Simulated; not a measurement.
# O8Fe4Mn2, r2SCAN +U: a self-consistent calculation at fixed positions

Program: an electronic-structure code (development build), plane waves with its own PAW datasets. The cell is strained, with displaced atoms. It was generated, and needn't be a real material.

## Input

Lengths are in Å, energies in eV and positions fractional. Keys for the starting density, mixing and convergence are left out.

```yaml
crystal:
  lattice:
    - [0.011772, 4.188864, 4.171078]
    - [4.15115, 0.003002, 4.179848]
    - [4.146318, 4.192803, 0.007833]
  atoms:
    - { symbol: O, position: [0.268308, 0.253051, 0.268374] }
    - { symbol: O, position: [0.296332, 0.745249, 0.727229] }
    - { symbol: O, position: [0.263938, 0.263051, 0.715687] }
    - { symbol: O, position: [0.738927, 0.307865, 0.718776] }
    - { symbol: O, position: [0.708313, 0.272454, 0.259323] }
    - { symbol: O, position: [0.73087, 0.744687, 0.728496] }
    - { symbol: O, position: [0.264229, 0.7083, 0.260326] }
    - { symbol: O, position: [0.742503, 0.741426, 0.285424] }
    - { symbol: Fe, position: [0.493066, 0.496331, 0.50683] }
    - { symbol: Fe, position: [0.998668, 0.500893, 0.481463] }
    - { symbol: Fe, position: [0.493132, 0.493213, 0.010261] }
    - { symbol: Fe, position: [0.502636, 0.997253, 0.492926] }
    - { symbol: Mn, position: [0.141208, 0.117105, 0.123057] }
    - { symbol: Mn, position: [0.869087, 0.886744, 0.875347] }
kpoints:
  mp_grid: { grid: [4, 4, 4], shift: [0.0, 0.5, 0.5] }
magnetization:
  spin_polarized: false
scf:
  occupations: { method: fermi_dirac }
  lower_state_search: "off"
hamiltonian:
  pseudopotentials: { kind: paw }
  xc: r2scan
  hubbard:
    projectors: all-electron-ortho-atomic
    sites:
      - { species: Fe, l: d, u_eff: 6.03 }
      - { species: Mn, l: d, u_eff: 3.75 }
      - { species: O, l: p, u_eff: 3.32 }
basis:
  ecutwfc: 500
```

## Result

- Free energy: -30265.6732 eV per cell, -2161.8338 eV per atom (its zero depends on the PAW datasets)
- Energy extrapolated to zero smearing: -30265.5270 eV per cell
- Valence electrons: 142
- k-points at the start of the run: 32
- Spin: not polarised

Electrons near each atom are the smooth valence density's integral over a sphere (radii in Å: O 0.95, Fe 1.40, Mn 1.40). The spheres may overlap, only waves up to 11 Å⁻¹ are summed, and the values aren't ionic charges.

| Atom | Electrons |
|---|---|
| O 1 | 5.85 |
| O 2 | 5.80 |
| O 3 | 5.79 |
| O 4 | 5.82 |
| O 5 | 5.78 |
| O 6 | 5.76 |
| O 7 | 5.82 |
| O 8 | 5.84 |
| Fe 9 | 16.38 |
| Fe 10 | 16.45 |
| Fe 11 | 16.34 |
| Fe 12 | 16.49 |
| Mn 13 | 14.40 |
| Mn 14 | 14.23 |

Eigenvalues of the Hubbard occupation matrices (for one spin):

- O 1 2p: 0.83 0.86 0.89
- O 2 2p: 0.83 0.87 0.88
- O 3 2p: 0.81 0.88 0.90
- O 4 2p: 0.82 0.87 0.88
- O 5 2p: 0.83 0.86 0.89
- O 6 2p: 0.82 0.87 0.88
- O 7 2p: 0.82 0.86 0.89
- O 8 2p: 0.81 0.88 0.90
- Fe 9 3d: 0.15 0.17 0.84 0.98 0.99
- Fe 10 3d: 0.15 0.17 0.84 0.98 0.99
- Fe 11 3d: 0.14 0.15 0.91 0.98 0.98
- Fe 12 3d: 0.17 0.19 0.77 0.98 0.99
- Mn 13 3d: 0.17 0.19 0.20 0.98 0.99
- Mn 14 3d: 0.18 0.19 0.19 0.99 0.99

Long-wave Fourier components of the smooth valence density, as the integral over the cell of the density times exp(-iG·r), in electrons:

| h k l | d, Å | Re | Im |
|---|---|---|---|
| 1 1 1 | 4.821 | 15.5 | 2.84 |
| 0 1 0 | 4.817 | -14.0 | -0.57 |
| 0 0 1 | 4.809 | -15.7 | -2.51 |
| 1 0 0 | 4.803 | -16.8 | -1.28 |
| 1 0 1 | 4.189 | -1.08 | -1.60 |
| 1 1 0 | 4.171 | -0.54 | 0.84 |
| 0 1 1 | 4.143 | 1.60 | 0.59 |
| 0 1 -1 | 2.956 | 21.1 | -1.74 |
| 2 1 1 | 2.956 | -21.3 | 2.98 |
| 1 1 2 | 2.948 | -20.7 | -4.52 |
| 1 2 1 | 2.945 | -21.1 | 1.35 |
| 1 -1 0 | 2.943 | 21.1 | -0.74 |
| 1 0 -1 | 2.934 | 20.8 | -0.58 |
| 2 1 2 | 2.525 | -31.4 | -1.34 |

This state isn't known to be the ground state. Spin polarisation was switched off, and a magnetic state may lie much lower.
